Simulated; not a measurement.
# BH3, r2SCAN: a self-consistent calculation at fixed positions

Program: an electronic-structure code (development build), plane waves with its own PAW datasets. The system is an isolated atom, molecule or cluster in a periodic box.

## Input

Lengths are in Å, energies in eV and positions fractional. Keys for the starting density, mixing and convergence are left out.

```yaml
crystal:
  lattice:
    - [10.09337, 0.0, 0.0]
    - [0.0, 9.644391, 0.0]
    - [0.0, 0.0, 9.270753]
  atoms:
    - { symbol: B, position: [0.496468611, 0.513770446, 0.482993907] }
    - { symbol: H, position: [0.485123628, 0.421845404, 0.561153012] }
    - { symbol: H, position: [0.403080657, 0.578154596, 0.44475018] }
    - { symbol: H, position: [0.596919343, 0.542672096, 0.438846988] }
kpoints:
  mp_grid: { grid: [1, 1, 1], shift: [0.0, 0.0, 0.0] }
magnetization:
  spin_polarized: false
scf:
  occupations: { method: fermi_dirac }
  lower_state_search: "off"
hamiltonian:
  pseudopotentials: { kind: paw }
  xc: r2scan
basis:
  ecutwfc: 500
```

## Result

- Free energy: -203.3708 eV per cell, -50.8427 eV per atom (its zero depends on the PAW datasets)
- Energy extrapolated to zero smearing: -203.3708 eV per cell
- Valence electrons: 6
- k-points at the start of the run: 1
- Spin: not polarised

Electrons near each atom are the smooth valence density's integral over a sphere (radii in Å: B 1.15, H 0.66). The spheres may overlap, only waves up to 11 Å⁻¹ are summed, and the values aren't ionic charges.

| Atom | Electrons |
|---|---|
| B 1 | 3.26 |
| H 2 | 0.83 |
| H 3 | 0.81 |
| H 4 | 0.86 |

Long-wave Fourier components of the smooth valence density, as its integral over the cell times exp(-iG·r), in electrons:

| h k l | d, Å | Re | Im |
|---|---|---|---|
| 1 0 0 | 10.093 | -5.30 | -0.16 |
| 0 1 0 | 9.644 | -5.38 | 0.49 |
| 0 0 1 | 9.271 | -5.43 | -0.62 |
| 1 1 0 | 6.973 | 4.85 | -0.25 |
| 1 -1 0 | 6.973 | 4.67 | 0.44 |
| 1 0 1 | 6.828 | 4.86 | 0.62 |
| 1 0 -1 | 6.828 | 4.75 | -0.33 |
| 0 1 1 | 6.684 | 5.38 | 0.13 |
| 0 1 -1 | 6.684 | 4.38 | -1.01 |
| 1 1 1 | 5.573 | -4.92 | -0.26 |
| 1 1 -1 | 5.573 | -3.89 | 0.70 |
| 1 -1 1 | 5.573 | -3.86 | -0.79 |
| 1 -1 -1 | 5.573 | -4.62 | -0.01 |
| 2 0 0 | 5.047 | 3.60 | 0.26 |

This state isn't known to be the ground state.
